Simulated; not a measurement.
# Se2CrNa, HSE06: a self-consistent calculation at fixed positions

Program: an electronic-structure code (development build), plane waves with its own PAW datasets. The cell is a known structure type with other elements put in, at an estimated volume. It was generated, and needn't be a real material.

## Input

Lengths are in Å, energies in eV and positions fractional. Keys for the starting density, mixing and convergence are left out.

```yaml
crystal:
  lattice:
    - [0.0, 3.612017, 0.0]
    - [3.128397, -1.806009, 0.0]
    - [-1.041301, 1.806009, -7.024296]
  atoms:
    - { symbol: Se, position: [0.77273, 0.72715, 0.18169] }
    - { symbol: Se, position: [0.22727, 0.27285, 0.81831] }
    - { symbol: Cr, position: [0.5, 0.0, 0.0] }
    - { symbol: Na, position: [0.0, 0.5, 0.5] }
kpoints:
  mp_grid: { grid: [4, 4, 2], shift: [0, 0, 0] }
magnetization:
  spin_polarized: false
scf:
  occupations: { method: fermi_dirac, width: 0.0556 }
hamiltonian:
  pseudopotentials: { kind: paw }
  xc: hse06
basis:
  ecutwfc: 420
```

## Result

The hybrid ran on the mesh above. Its free energy and density were then corrected to a 6×6×3 mesh, by adding the change that a PBE run showed between the two meshes.

- Free energy: -15805.2820 eV per cell, -3951.3205 eV per atom (its zero depends on the PAW datasets)
- Valence electrons: 55
- k-points at the start of the run: 20
- Spin: not polarised

Electrons near each atom are the smooth valence density's integral over a sphere (radii in Å: Se 1.40, Cr 1.40, Na 1.40). The spheres may overlap, only waves up to 11 Å⁻¹ are summed, and the values aren't ionic charges.

| Atom | Electrons |
|---|---|
| Se 1 | 15.26 |
| Se 2 | 15.26 |
| Cr 3 | 13.58 |
| Na 4 | 8.26 |

Long-wave Fourier components of the smooth valence density, as its integral over the cell times exp(-iG·r), in electrons:

| h k l | d, Å | Re | Im |
|---|---|---|---|
| 0 0 1 | 7.024 | 16.9 | 0.00 |
| 0 0 2 | 3.512 | 1.51 | 0.00 |
| 0 1 0 | 3.095 | -0.35 | 0.00 |
| 1 0 0 | 3.094 | 0.37 | 0.00 |
| 1 -1 1 | 3.094 | 0.36 | 0.00 |
| 1 0 1 | 2.999 | 5.00 | 0.00 |
| 1 -1 0 | 2.999 | 5.01 | 0.00 |
| 0 1 -1 | 2.999 | -4.95 | 0.00 |
| 0 1 1 | 2.690 | 31.9 | 0.00 |
| 1 0 -1 | 2.690 | -32.0 | 0.00 |
| 1 -1 2 | 2.690 | -32.0 | 0.00 |
| 1 0 2 | 2.512 | 10.5 | 0.00 |
| 1 -1 -1 | 2.512 | 10.5 | 0.00 |
| 0 1 -2 | 2.512 | -10.4 | 0.00 |

This state isn't known to be the ground state.
